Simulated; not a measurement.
# Ba2H2Si2Ga2Mo, a composed functional: a self-consistent calculation at fixed positions

Program: an electronic-structure code (development build), plane waves with its own PAW datasets. The cell is a crystal's, with a point defect. It was generated, and needn't be a real material.

## Input

Lengths are in Å, energies in eV and positions fractional. Keys for the starting density, mixing and convergence are left out.

```yaml
crystal:
  lattice:
    - [6.77032, 3.653328, -0.152108]
    - [-2.366354, 3.843128, 0.038156]
    - [-0.116558, -0.013313, 5.591729]
  atoms:
    - { symbol: Ba, position: [0.999806, 0.010953, 0.003292] }
    - { symbol: Ba, position: [0.501043, 0.494098, 0.01112] }
    - { symbol: H, position: [0.333897, 2.8e-05, 0.862511] }
    - { symbol: H, position: [0.823166, 0.487958, 0.87507] }
    - { symbol: Si, position: [0.163114, 0.506261, 0.453517] }
    - { symbol: Si, position: [0.662592, 0.013987, 0.456272] }
    - { symbol: Ga, position: [0.32908, 0.003037, 0.544941] }
    - { symbol: Ga, position: [0.837423, 0.495509, 0.54137] }
    - { symbol: Mo, position: [0.967771, 0.968864, 0.501883] }
kpoints:
  mp_grid: { grid: [3, 4, 3], shift: [0.5, 0.0, 0.0] }
magnetization:
  spin_polarized: false
scf:
  occupations: { method: fermi_dirac }
  lower_state_search: "off"
hamiltonian:
  pseudopotentials: { kind: paw }
  xc: { exchange: r2scan, correlation: pbe }
total_charge: -1
basis:
  ecutwfc: 500
```

## Result

- Free energy: -25775.1480 eV per cell, -2863.9053 eV per atom (its zero depends on the PAW datasets)
- Energy extrapolated to zero smearing: -25775.0611 eV per cell
- Valence electrons: 71
- k-points at the start of the run: 19
- Spin: not polarised

Electrons near each atom are the smooth valence density's integral over a sphere (radii in Å: Ba 1.40, H 0.66, Si 1.40, Ga 1.40, Mo 1.40). The spheres may overlap, only waves up to 11 Å⁻¹ are summed, and the values aren't ionic charges.

| Atom | Electrons |
|---|---|
| Ba 1 | 7.57 |
| Ba 2 | 7.39 |
| H 3 | 0.68 |
| H 4 | 0.67 |
| Si 5 | 3.34 |
| Si 6 | 3.42 |
| Ga 7 | 12.09 |
| Ga 8 | 12.45 |
| Mo 9 | 13.13 |

Long-wave Fourier components of the smooth valence density, as its integral over the cell times exp(-iG·r), in electrons:

| h k l | d, Å | Re | Im |
|---|---|---|---|
| 1 0 0 | 7.676 | 13.0 | 2.33 |
| 0 0 1 | 5.588 | -24.2 | 5.36 |
| 1 0 -1 | 4.602 | -11.2 | -2.24 |
| 0 1 0 | 4.505 | 10.5 | 0.78 |
| 1 0 1 | 4.438 | -10.6 | -1.46 |
| 1 -1 0 | 3.985 | 6.60 | -15.9 |
| 2 0 0 | 3.838 | 5.91 | 19.5 |
| 1 1 0 | 3.793 | 6.05 | -12.3 |
| 0 1 1 | 3.534 | -8.73 | -1.17 |
| 0 1 -1 | 3.482 | -8.88 | -2.39 |
| 1 -1 -1 | 3.297 | 3.42 | 15.7 |
| 2 0 -1 | 3.222 | 15.7 | -12.9 |
| 1 -1 1 | 3.195 | 15.1 | 9.82 |
| 1 1 -1 | 3.147 | 3.30 | 12.0 |

This state isn't known to be the ground state.
